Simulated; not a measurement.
# K2Yb2Si2S8, r2SCAN: a self-consistent calculation at fixed positions

Program: an electronic-structure code (development build), plane waves with its own PAW datasets. The cell is strained, with displaced atoms. It was generated, and needn't be a real material.

## Input

Lengths are in Å, energies in eV and positions fractional. Keys for the starting density, mixing and convergence are left out.

```yaml
crystal:
  lattice:
    - [6.299977, 0.04248, 0.057767]
    - [0.044101, 6.433982, -0.003825]
    - [-2.579832, -0.02265, 8.156985]
  atoms:
    - { symbol: K, position: [0.264181, 0.224618, 0.056409] }
    - { symbol: K, position: [0.735315, 0.687796, 0.925098] }
    - { symbol: Yb, position: [0.223983, 0.174071, 0.55484] }
    - { symbol: Yb, position: [0.772834, 0.678417, 0.462307] }
    - { symbol: Si, position: [0.183818, 0.730372, 0.327165] }
    - { symbol: Si, position: [0.810701, 0.232601, 0.659591] }
    - { symbol: S, position: [0.016385, 0.404753, 0.296223] }
    - { symbol: S, position: [0.998297, 0.927585, 0.709735] }
    - { symbol: S, position: [0.961277, 0.958654, 0.247417] }
    - { symbol: S, position: [0.027056, 0.481069, 0.714303] }
    - { symbol: S, position: [0.58414, 0.206823, 0.822232] }
    - { symbol: S, position: [0.420393, 0.702268, 0.183782] }
    - { symbol: S, position: [0.418901, 0.777826, 0.561147] }
    - { symbol: S, position: [0.554563, 0.297607, 0.452044] }
kpoints:
  mp_grid: { grid: [3, 3, 3], shift: [0.0, 0.0, 0.0] }
magnetization:
  spin_polarized: false
scf:
  occupations: { method: fermi_dirac }
  lower_state_search: standard
hamiltonian:
  pseudopotentials: { kind: paw }
  xc: r2scan
basis:
  ecutwfc: 500
```

## Result

- Free energy: -39239.8478 eV per cell, -2802.8463 eV per atom (its zero depends on the PAW datasets)
- Energy extrapolated to zero smearing: -39239.6072 eV per cell
- Valence electrons: 122
- k-points at the start of the run: 14
- Spin: not polarised

Electrons near each atom are the smooth valence density's integral over a sphere (radii in Å: K 1.40, Yb 1.40, Si 1.40, S 1.32). The spheres may overlap, only waves up to 11 Å⁻¹ are summed, and the values aren't ionic charges.

| Atom | Electrons |
|---|---|
| K 1 | 7.82 |
| K 2 | 7.82 |
| Yb 3 | 22.04 |
| Yb 4 | 22.02 |
| Si 5 | 4.06 |
| Si 6 | 4.05 |
| S 7 | 5.36 |
| S 8 | 5.43 |
| S 9 | 5.51 |
| S 10 | 5.56 |
| S 11 | 5.35 |
| S 12 | 5.38 |
| S 13 | 5.49 |
| S 14 | 5.54 |

Long-wave Fourier components of the smooth valence density, as its integral over the cell times exp(-iG·r), in electrons:

| h k l | d, Å | Re | Im |
|---|---|---|---|
| 0 0 1 | 8.180 | -41.0 | 3.26 |
| 0 1 0 | 6.434 | -1.74 | -0.05 |
| 1 0 0 | 6.024 | 9.09 | -0.63 |
| 1 0 -1 | 5.715 | -7.45 | -0.27 |
| 0 1 -1 | 5.060 | -11.4 | -7.10 |
| 0 1 1 | 5.054 | 11.8 | 4.85 |
| 1 1 0 | 4.425 | -35.3 | -18.0 |
| 1 -1 0 | 4.370 | 37.5 | -17.8 |
| 1 1 -1 | 4.300 | 19.3 | 18.1 |
| 1 0 1 | 4.288 | -5.25 | 0.01 |
| 1 -1 -1 | 4.245 | -23.1 | 14.2 |
| 0 0 2 | 4.090 | 25.0 | -4.51 |
| 1 0 -2 | 3.966 | 20.1 | 3.32 |
| 1 1 1 | 3.582 | 17.9 | 10.2 |

This state isn't known to be the ground state.
